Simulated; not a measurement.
# CaSnB2O6, r2SCAN: a self-consistent calculation at fixed positions

Program: an electronic-structure code (development build), plane waves with its own PAW datasets. The cell is a slab in vacuum. It was generated, and needn't be a real material.

## Input

Lengths are in Å, energies in eV and positions fractional. Keys for the starting density, mixing and convergence are left out.

```yaml
crystal:
  lattice:
    - [7.693077, 0.0, 0.0]
    - [0.008381, -4.790633, 0.0]
    - [0.0, 0.0, 18.90699812]
  atoms:
    - { symbol: Ca, position: [0.803527, 0.241292, 0.50185293] }
    - { symbol: Sn, position: [0.304949, 0.251004, 0.50054508] }
    - { symbol: B, position: [0.53702, 0.746055, 0.49263354] }
    - { symbol: B, position: [0.069014, 0.744393, 0.50655516] }
    - { symbol: O, position: [0.440348, 0.577627, 0.53525291] }
    - { symbol: O, position: [0.528281, 0.024617, 0.49934811] }
    - { symbol: O, position: [0.658865, 0.630641, 0.44956899] }
    - { symbol: O, position: [0.167702, 0.917899, 0.46379963] }
    - { symbol: O, position: [0.075304, 0.466676, 0.49994333] }
    - { symbol: O, position: [0.9473, 0.859976, 0.55043101] }
kpoints:
  mp_grid: { grid: [3, 4, 1], shift: [0.0, 0.5, 0.0] }
magnetization:
  spin_polarized: false
scf:
  occupations: { method: methfessel_paxton, width: 0.0148 }
  lower_state_search: "off"
hamiltonian:
  pseudopotentials: { kind: paw }
  xc: r2scan
efield:
  axis: 3
  dipole_correction: true
  amplitude: -0.131
basis:
  ecutwfc: 500
```

## Result

- Free energy: -11589.9139 eV per cell, -1158.9914 eV per atom (its zero depends on the PAW datasets)
- Energy extrapolated to zero smearing: -11589.9139 eV per cell
- Valence electrons: 66
- k-points at the start of the run: 6
- Spin: not polarised

Electrons near each atom are the smooth valence density's integral over a sphere (radii in Å: Ca 1.40, Sn 1.40, B 1.15, O 0.95). The spheres may overlap, only waves up to 11 Å⁻¹ are summed, and the values aren't ionic charges.

| Atom | Electrons |
|---|---|
| Ca 1 | 8.39 |
| Sn 2 | 12.41 |
| B 3 | 5.61 |
| B 4 | 5.49 |
| O 5 | 5.91 |
| O 6 | 5.94 |
| O 7 | 5.84 |
| O 8 | 5.86 |
| O 9 | 5.94 |
| O 10 | 5.84 |

Long-wave Fourier components of the smooth valence density, as its integral over the cell times exp(-iG·r), in electrons:

| h k l | d, Å | Re | Im |
|---|---|---|---|
| 0 0 1 | 18.907 | -64.2 | 0.09 |
| 0 0 2 | 9.454 | 59.2 | -0.17 |
| 1 0 0 | 7.693 | -2.11 | -5.67 |
| 1 0 1 | 7.126 | 2.47 | 6.98 |
| 1 0 -1 | 7.126 | 1.84 | 4.57 |
| 0 0 3 | 6.302 | -51.7 | 0.25 |
| 1 0 2 | 5.967 | -2.82 | -8.18 |
| 1 0 -2 | 5.967 | -1.72 | -3.93 |
| 1 0 3 | 4.875 | 3.03 | 8.96 |
| 1 0 -3 | 4.875 | 1.77 | 3.85 |
| 0 1 0 | 4.791 | -0.04 | -2.10 |
| 0 0 4 | 4.727 | 42.8 | -0.31 |
| 0 1 1 | 4.644 | 0.12 | 2.81 |
| 0 1 -1 | 4.644 | -0.07 | 2.53 |

This state isn't known to be the ground state.
